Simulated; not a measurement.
# Ti6Al2, PBE +U: a self-consistent calculation at fixed positions

Program: an electronic-structure code (development build), plane waves with its own PAW datasets. The cell matches entry 1532767 of the Crystallography Open Database, at 1.019 times its volume per atom.

## Input

Lengths are in Å, energies in eV and positions fractional. Keys for the starting density, mixing and convergence are left out.

```yaml
crystal:
  lattice:
    - [5.8002518, 0.0, 0.0]
    - [-2.9001259, 5.02316497, 0.0]
    - [0.0, 0.0, 4.69333351]
  atoms:
    - { symbol: Ti, position: [0.8333, 0.1667, 0.25], spin: 1.0 }
    - { symbol: Ti, position: [0.6666, 0.8333, 0.75], spin: 1.0 }
    - { symbol: Ti, position: [0.8333, 0.6666, 0.25], spin: 1.0 }
    - { symbol: Ti, position: [0.1667, 0.8333, 0.75], spin: -1.0 }
    - { symbol: Ti, position: [0.3334, 0.1667, 0.25], spin: -1.0 }
    - { symbol: Ti, position: [0.1667, 0.3334, 0.75], spin: -1.0 }
    - { symbol: Al, position: [0.3333, 0.6667, 0.25] }
    - { symbol: Al, position: [0.6666, 0.3333, 0.75] }
kpoints:
  mp_grid: { grid: [4, 4, 4], shift: [0.0, 0.0, 0.0] }
magnetization:
  spin_polarized: true
scf:
  occupations: { method: fermi_dirac, width: 0.0115 }
hamiltonian:
  pseudopotentials: { kind: paw }
  xc: pbe
  hubbard:
    projectors: all-electron-ortho-atomic
    sites: [{ species: Ti, l: d, u_eff: 6.65 }]
basis:
  ecutwfc: 420
```

## Result

- Free energy: -16044.9002 eV per cell, -2005.6125 eV per atom (its zero depends on the PAW datasets)
- Energy extrapolated to zero smearing: -16044.8997 eV per cell
- Valence electrons: 78
- k-points at the start of the run: 36 (the crystal's symmetry wasn't imposed)
- Spin: collinear
- Total spin moment of the cell: about -0.2 μB

Electrons near each atom are the smooth valence density's integral over a sphere (radii in Å: Ti 1.40, Al 1.40). The spheres may overlap, only waves up to 11 Å⁻¹ are summed, and the values aren't ionic charges. The spin moments are the program's own, from other spheres that don't overlap.

| Atom | Electrons | Spin moment, μB |
|---|---|---|
| Ti 1 | 10.98 | 1.90 |
| Ti 2 | 10.89 | 1.67 |
| Ti 3 | 10.98 | 1.90 |
| Ti 4 | 10.97 | -1.91 |
| Ti 5 | 10.91 | -1.75 |
| Ti 6 | 10.97 | -1.91 |
| Al 7 | 2.37 | -0.03 |
| Al 8 | 2.37 | 0.00 |

Long-wave Fourier components of the smooth valence density, as its integral over the cell times exp(-iG·r), in electrons:

| h k l | d, Å | Re | Im |
|---|---|---|---|
| 1 0 0 | 5.023 | 8.05 | 0.00 |
| 1 -1 0 | 5.023 | 8.00 | 0.00 |
| 0 1 0 | 5.023 | 8.00 | 0.00 |
| 1 0 1 | 3.429 | 12.6 | 0.00 |
| 1 0 -1 | 3.429 | -12.6 | 0.00 |
| 1 -1 1 | 3.429 | -12.4 | -0.01 |
| 1 -1 -1 | 3.429 | 12.3 | 0.01 |
| 0 1 1 | 3.429 | -12.3 | -0.01 |
| 0 1 -1 | 3.429 | 12.4 | 0.01 |
| 2 -1 0 | 2.900 | -13.1 | 0.00 |
| 1 1 0 | 2.900 | -13.1 | 0.00 |
| 1 -2 0 | 2.900 | -13.2 | 0.00 |
| 2 0 0 | 2.512 | -19.0 | -0.01 |
| 2 -2 0 | 2.512 | -19.0 | -0.01 |

This state isn't known to be the ground state.
